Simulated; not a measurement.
# Br2O2Y2, r2SCAN: a self-consistent calculation at fixed positions

Program: an electronic-structure code (development build), plane waves with its own PAW datasets. The cell is a known structure type with other elements put in, at an estimated volume. It was generated, and needn't be a real material.

## Input

Lengths are in Å, energies in eV and positions fractional. Keys for the starting density, mixing and convergence are left out.

```yaml
crystal:
  lattice:
    - [3.73245, 0.0, 0.0]
    - [0.0, 4.156944, 0.0]
    - [0.0, 0.0, 9.145844]
  atoms:
    - { symbol: Br, position: [0.25, 0.25, 0.16758] }
    - { symbol: Br, position: [0.75, 0.75, 0.83242] }
    - { symbol: O, position: [0.75, 0.75, 0.4679] }
    - { symbol: O, position: [0.25, 0.25, 0.5321] }
    - { symbol: "Y", position: [0.75, 0.25, 0.39341] }
    - { symbol: "Y", position: [0.25, 0.75, 0.60659] }
kpoints:
  mp_grid: { grid: [5, 4, 2], shift: [0.5, 0.0, 0.5] }
magnetization:
  spin_polarized: false
scf:
  occupations: { method: fermi_dirac }
  lower_state_search: "off"
hamiltonian:
  pseudopotentials: { kind: paw }
  xc: r2scan
basis:
  ecutwfc: 500
```

## Result

- Free energy: -14456.0169 eV per cell, -2409.3361 eV per atom (its zero depends on the PAW datasets)
- Energy extrapolated to zero smearing: -14456.0169 eV per cell
- Valence electrons: 48
- k-points at the start of the run: 9
- Spin: not polarised

Electrons near each atom are the smooth valence density's integral over a sphere (radii in Å: Br 1.40, O 0.95, Y 1.40). The spheres may overlap, only waves up to 11 Å⁻¹ are summed, and the values aren't ionic charges.

| Atom | Electrons |
|---|---|
| Br 1 | 6.16 |
| Br 2 | 6.16 |
| O 3 | 5.81 |
| O 4 | 5.81 |
| Y 5 | 9.07 |
| Y 6 | 9.07 |

Long-wave Fourier components of the smooth valence density, as the integral over the cell of the density times exp(-iG·r), in electrons:

| h k l | d, Å | Re | Im |
|---|---|---|---|
| 0 0 1 | 9.146 | -20.5 | 0.00 |
| 0 0 2 | 4.573 | 8.51 | 0.00 |
| 0 1 1 | 3.784 | -13.2 | 0.00 |
| 0 1 -1 | 3.784 | 13.2 | 0.00 |
| 1 0 1 | 3.456 | 3.08 | 0.00 |
| 1 0 -1 | 3.456 | -3.08 | 0.00 |
| 0 1 2 | 3.076 | 1.84 | 0.00 |
| 0 1 -2 | 3.076 | -1.84 | 0.00 |
| 0 0 3 | 3.049 | -9.14 | 0.00 |
| 1 0 2 | 2.892 | -17.9 | 0.00 |
| 1 0 -2 | 2.892 | 17.9 | 0.00 |
| 1 1 0 | 2.777 | -4.03 | 0.00 |
| 1 -1 0 | 2.777 | 4.03 | 0.00 |
| 1 1 1 | 2.657 | -1.00 | 0.00 |

This state isn't known to be the ground state.
